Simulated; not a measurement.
# TlHgN3O6, r2SCAN: a self-consistent calculation at fixed positions

Program: an electronic-structure code (development build), plane waves with its own PAW datasets. The cell is strained, with displaced atoms. It was generated, and needn't be a real material.

## Input

Lengths are in Å, energies in eV and positions fractional. Keys for the starting density, mixing and convergence are left out.

```yaml
crystal:
  lattice:
    - [5.297635, -0.00932, 0.033064]
    - [-0.00932, 5.367641, -0.017177]
    - [0.033064, -0.017177, 5.298971]
  atoms:
    - { symbol: Tl, position: [0.005569, 0.998385, 0.007393] }
    - { symbol: Hg, position: [0.497973, 0.504448, 0.498945] }
    - { symbol: "N", position: [0.9993, 0.503312, 0.497983] }
    - { symbol: "N", position: [0.496937, 0.998044, 0.496597] }
    - { symbol: "N", position: [0.494357, 0.497781, 0.003847] }
    - { symbol: O, position: [0.004885, 0.244212, 0.495948] }
    - { symbol: O, position: [0.99747, 0.759927, 0.507504] }
    - { symbol: O, position: [0.486807, 0.99726, 0.239901] }
    - { symbol: O, position: [0.501944, 0.997122, 0.761856] }
    - { symbol: O, position: [0.237996, 0.491857, 0.000301] }
    - { symbol: O, position: [0.772084, 0.499428, 0.000784] }
kpoints:
  mp_grid: { grid: [4, 4, 4], shift: [0.5, 0.5, 0.0] }
magnetization:
  spin_polarized: false
scf:
  occupations: { method: fermi_dirac }
  lower_state_search: "off"
hamiltonian:
  pseudopotentials: { kind: paw }
  xc: r2scan
basis:
  ecutwfc: 500
```

## Result

- Free energy: -29825.4772 eV per cell, -2711.4070 eV per atom (its zero depends on the PAW datasets)
- Energy extrapolated to zero smearing: -29825.2528 eV per cell
- Valence electrons: 84
- k-points at the start of the run: 32
- Spin: not polarised

Electrons near each atom are the smooth valence density's integral over a sphere (radii in Å: Tl 1.40, Hg 1.40, N 1.02, O 0.95). The spheres may overlap, only waves up to 11 Å⁻¹ are summed, and the values aren't ionic charges.

| Atom | Electrons |
|---|---|
| Tl 1 | 11.10 |
| Hg 2 | 18.50 |
| N 3 | 5.14 |
| N 4 | 5.15 |
| N 5 | 5.05 |
| O 6 | 5.58 |
| O 7 | 5.60 |
| O 8 | 5.62 |
| O 9 | 5.55 |
| O 10 | 5.63 |
| O 11 | 5.48 |

Long-wave Fourier components of the smooth valence density, as its integral over the cell times exp(-iG·r), in electrons:

| h k l | d, Å | Re | Im |
|---|---|---|---|
| 0 1 0 | 5.367 | -10.4 | 0.54 |
| 0 0 1 | 5.299 | -10.1 | -0.75 |
| 1 0 0 | 5.297 | -9.72 | -1.23 |
| 0 1 -1 | 3.783 | 10.3 | -0.56 |
| 1 -1 0 | 3.777 | 9.70 | 0.04 |
| 1 0 1 | 3.770 | 9.67 | -0.24 |
| 1 1 0 | 3.764 | 8.78 | -0.86 |
| 0 1 1 | 3.759 | 9.56 | -0.88 |
| 1 0 -1 | 3.723 | 10.5 | -0.06 |
| 1 -1 1 | 3.095 | 1.65 | -1.05 |
| 1 1 1 | 3.075 | 0.98 | -0.23 |
| 1 1 -1 | 3.062 | 2.47 | 0.56 |
| 1 -1 -1 | 3.056 | 1.86 | -0.27 |
| 0 2 0 | 2.684 | 33.4 | 0.43 |

This state isn't known to be the ground state.
